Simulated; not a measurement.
# Ge4Pt4Se4, r2SCAN: a self-consistent calculation at fixed positions

Program: an electronic-structure code (development build), plane waves with its own PAW datasets. The cell is a slab in vacuum. It was generated, and needn't be a real material.

## Input

Lengths are in Å, energies in eV and positions fractional. Keys for the starting density, mixing and convergence are left out.

```yaml
crystal:
  lattice:
    - [6.31387, 0.0, 0.0]
    - [0.274795, 6.035608, 0.0]
    - [0.0, 0.0, 16.234364]
  atoms:
    - { symbol: Ge, position: [0.116598, 0.61091, 0.17006] }
    - { symbol: Ge, position: [0.862076, 0.124146, 0.261808] }
    - { symbol: Ge, position: [0.152746, 0.146879, 0.072318] }
    - { symbol: Ge, position: [0.854841, 0.583544, 0.358989] }
    - { symbol: Pt, position: [0.743516, 0.002764, 0.023363] }
    - { symbol: Pt, position: [0.253638, 0.501663, 0.01943] }
    - { symbol: Pt, position: [0.76262, 0.495496, 0.208239] }
    - { symbol: Pt, position: [0.275411, 0.01391, 0.219816] }
    - { symbol: Se, position: [0.367458, 0.385104, 0.25431] }
    - { symbol: Se, position: [0.637346, 0.904664, 0.167492] }
    - { symbol: Se, position: [0.407818, 0.899534, 0.353535] }
    - { symbol: Se, position: [0.602909, 0.379969, 0.060517] }
kpoints:
  mp_grid: { grid: [3, 3, 1], shift: [0.0, 0.5, 0.0] }
magnetization:
  spin_polarized: false
scf:
  occupations: { method: fermi_dirac }
  lower_state_search: "off"
hamiltonian:
  pseudopotentials: { kind: paw }
  xc: r2scan
basis:
  ecutwfc: 500
```

## Result

- Free energy: -89267.1366 eV per cell, -7438.9280 eV per atom (its zero depends on the PAW datasets)
- Energy extrapolated to zero smearing: -89267.0168 eV per cell
- Valence electrons: 192
- k-points at the start of the run: 5
- Spin: not polarised

Electrons near each atom are the smooth valence density's integral over a sphere (radii in Å: Ge 1.40, Pt 1.40, Se 1.40). The spheres may overlap, only waves up to 11 Å⁻¹ are summed, and the values aren't ionic charges.

| Atom | Electrons |
|---|---|
| Ge 1 | 12.89 |
| Ge 2 | 12.79 |
| Ge 3 | 12.69 |
| Ge 4 | 12.37 |
| Pt 5 | 16.78 |
| Pt 6 | 16.93 |
| Pt 7 | 17.09 |
| Pt 8 | 17.12 |
| Se 9 | 15.08 |
| Se 10 | 15.09 |
| Se 11 | 14.85 |
| Se 12 | 15.06 |

Long-wave Fourier components of the smooth valence density, as its integral over the cell times exp(-iG·r), in electrons:

| h k l | d, Å | Re | Im |
|---|---|---|---|
| 0 0 1 | 16.234 | 64.6 | -129 |
| 0 0 2 | 8.117 | -28.1 | -38.0 |
| 1 0 0 | 6.307 | -12.7 | 1.86 |
| 0 1 0 | 6.036 | -1.72 | -9.18 |
| 1 0 1 | 5.879 | -1.95 | 7.21 |
| 1 0 -1 | 5.879 | -4.46 | -8.14 |
| 0 1 1 | 5.657 | -5.85 | -19.5 |
| 0 1 -1 | 5.657 | -1.16 | -17.7 |
| 0 0 3 | 5.412 | 18.8 | 2.90 |
| 1 0 2 | 4.981 | -0.37 | 0.20 |
| 1 0 -2 | 4.981 | -0.74 | 1.45 |
| 0 1 2 | 4.843 | -16.9 | -3.40 |
| 0 1 -2 | 4.843 | 9.64 | -7.06 |
| 1 1 0 | 4.463 | -12.3 | 3.18 |

This state isn't known to be the ground state.
